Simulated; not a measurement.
# N2H8F2, r2SCAN: a self-consistent calculation at fixed positions

Program: an electronic-structure code (development build), plane waves with its own PAW datasets. The cell matches entry 2107259 of the Crystallography Open Database, at 1.032 times its volume per atom.

## Input

Lengths are in Å, energies in eV and positions fractional. Keys for the starting density, mixing and convergence are left out.

```yaml
crystal:
  lattice:
    - [4.48339309, 0.0, 0.0]
    - [-2.24169655, 3.88273363, 0.0]
    - [0.0, 0.0, 7.23447424]
  atoms:
    - { symbol: "N", position: [0.3333, 0.6667, 0.3735] }
    - { symbol: "N", position: [0.6666, 0.3333, 0.8735] }
    - { symbol: H, position: [0.3333, 0.6667, 0.2308] }
    - { symbol: H, position: [0.6666, 0.3333, 0.7308] }
    - { symbol: H, position: [0.4583, 0.5417, 0.4214] }
    - { symbol: H, position: [0.9166, 0.4583, 0.9214] }
    - { symbol: H, position: [0.4583, 0.9166, 0.4214] }
    - { symbol: H, position: [0.5417, 0.4583, 0.9214] }
    - { symbol: H, position: [0.0834, 0.5417, 0.4214] }
    - { symbol: H, position: [0.5417, 0.0834, 0.9214] }
    - { symbol: F, position: [0.3333, 0.6667, 0.0] }
    - { symbol: F, position: [0.6666, 0.3333, 0.5] }
kpoints:
  mp_grid: { grid: [5, 5, 3], shift: [0.0, 0.0, 0.0] }
magnetization:
  spin_polarized: false
scf:
  occupations: { method: gaussian, width: 0.0226 }
  lower_state_search: "off"
hamiltonian:
  pseudopotentials: { kind: paw }
  xc: r2scan
basis:
  ecutwfc: 500
```

## Result

- Free energy: -2522.0649 eV per cell, -210.1721 eV per atom (its zero depends on the PAW datasets)
- Energy extrapolated to zero smearing: -2522.0649 eV per cell
- Valence electrons: 32
- k-points at the start of the run: 24
- Spin: not polarised

Electrons near each atom are the smooth valence density's integral over a sphere (radii in Å: N 1.02, H 0.66, F 0.96). The spheres may overlap, only waves up to 11 Å⁻¹ are summed, and the values aren't ionic charges.

| Atom | Electrons |
|---|---|
| N 1 | 5.70 |
| N 2 | 5.70 |
| H 3 | 0.92 |
| H 4 | 0.92 |
| H 5 | 0.92 |
| H 6 | 0.92 |
| H 7 | 0.92 |
| H 8 | 0.92 |
| H 9 | 0.92 |
| H 10 | 0.92 |
| F 11 | 6.73 |
| F 12 | 6.73 |

Long-wave Fourier components of the smooth valence density, as its integral over the cell times exp(-iG·r), in electrons:

| h k l | d, Å | Re | Im |
|---|---|---|---|
| 0 1 0 | 3.883 | -12.3 | 0.00 |
| 1 -1 0 | 3.883 | -12.3 | 0.00 |
| 1 0 0 | 3.883 | -12.3 | 0.00 |
| 0 0 2 | 3.617 | 12.8 | 10.7 |
| 0 1 1 | 3.421 | 6.34 | 4.68 |
| 0 1 -1 | 3.421 | -6.34 | 4.68 |
| 1 -1 1 | 3.421 | 6.34 | 4.68 |
| 1 -1 -1 | 3.421 | -6.34 | 4.68 |
| 1 0 1 | 3.421 | -6.34 | -4.68 |
| 1 0 -1 | 3.421 | 6.34 | -4.68 |
| 0 1 2 | 2.647 | -5.16 | -3.94 |
| 0 1 -2 | 2.647 | -5.16 | 3.94 |
| 1 -1 2 | 2.647 | -5.16 | -3.94 |
| 1 -1 -2 | 2.647 | -5.16 | 3.94 |

This state isn't known to be the ground state.
